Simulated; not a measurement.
# Mo2Ta2N2, a composed functional: a self-consistent calculation at fixed positions

Program: an electronic-structure code (development build), plane waves with its own PAW datasets. The cell matches entry 1525430 of the Crystallography Open Database, at 1.022 times its volume per atom.

## Input

Lengths are in Å, energies in eV and positions fractional. Keys for the starting density, mixing and convergence are left out.

```yaml
crystal:
  lattice:
    - [3.103978, 0.0, 0.0]
    - [0.0, 3.103978, 0.0]
    - [0.0, 0.0, 7.858172]
  atoms:
    - { symbol: Mo, position: [0.0, 0.5, 0.9], spin: 2.0 }
    - { symbol: Mo, position: [0.5, 0.0, 0.1], spin: -2.0 }
    - { symbol: Ta, position: [0.0, 0.5, 0.335] }
    - { symbol: Ta, position: [0.5, 0.0, 0.665] }
    - { symbol: "N", position: [0.0, 0.5, 0.617] }
    - { symbol: "N", position: [0.5, 0.0, 0.383] }
kpoints:
  mp_grid: { grid: [4, 4, 1], shift: [0, 0, 0] }
magnetization:
  spin_polarized: true
scf:
  occupations: { method: gaussian, width: 0.1017 }
hamiltonian:
  pseudopotentials: { kind: paw }
  xc:
    exchange: pbe
    correlation: pbe
    exx: { coeff: 0.144, omega: 0.309 }
basis:
  ecutwfc: 420
```

## Result

The hybrid ran on the mesh above. Its free energy and density were then corrected to a 6×6×3 mesh, by adding the change that a PBE run showed between the two meshes.

- Free energy: -30551.8474 eV per cell, -5091.9746 eV per atom (its zero depends on the PAW datasets)
- Valence electrons: 64
- k-points at the start of the run: 6
- Spin: collinear
- Total spin moment of the cell: about 0.0 μB

Electrons near each atom are the smooth valence density's integral over a sphere (radii in Å: Mo 1.40, Ta 1.40, N 1.02). The spheres may overlap, only waves up to 11 Å⁻¹ are summed, and the values aren't ionic charges. The spin moments are the program's own, from other spheres that don't overlap.

| Atom | Electrons | Spin moment, μB |
|---|---|---|
| Mo 1 | 12.91 | -0.04 |
| Mo 2 | 12.91 | 0.04 |
| Ta 3 | 11.42 | 0.06 |
| Ta 4 | 11.42 | -0.06 |
| N 5 | 5.08 | 0.00 |
| N 6 | 5.08 | 0.00 |

Long-wave Fourier components of the smooth valence density, as its integral over the cell times exp(-iG·r), in electrons:

| h k l | d, Å | Re | Im |
|---|---|---|---|
| 0 0 1 | 7.858 | 1.90 | 0.00 |
| 0 0 2 | 3.929 | -1.34 | 0.00 |
| 0 1 1 | 2.887 | 0.00 | -2.29 |
| 0 1 -1 | 2.887 | 0.00 | 2.29 |
| 1 0 1 | 2.887 | 0.00 | 2.29 |
| 1 0 -1 | 2.887 | 0.00 | -2.29 |
| 0 0 3 | 2.619 | 10.1 | 0.00 |
| 0 1 2 | 2.436 | 0.00 | -14.3 |
| 0 1 -2 | 2.436 | 0.00 | 14.3 |
| 1 0 2 | 2.436 | 0.00 | 14.3 |
| 1 0 -2 | 2.436 | 0.00 | -14.3 |
| 1 1 0 | 2.195 | -23.2 | 0.00 |
| 1 -1 0 | 2.195 | -23.2 | 0.00 |
| 1 1 1 | 2.114 | -0.32 | 0.00 |

This state isn't known to be the ground state.
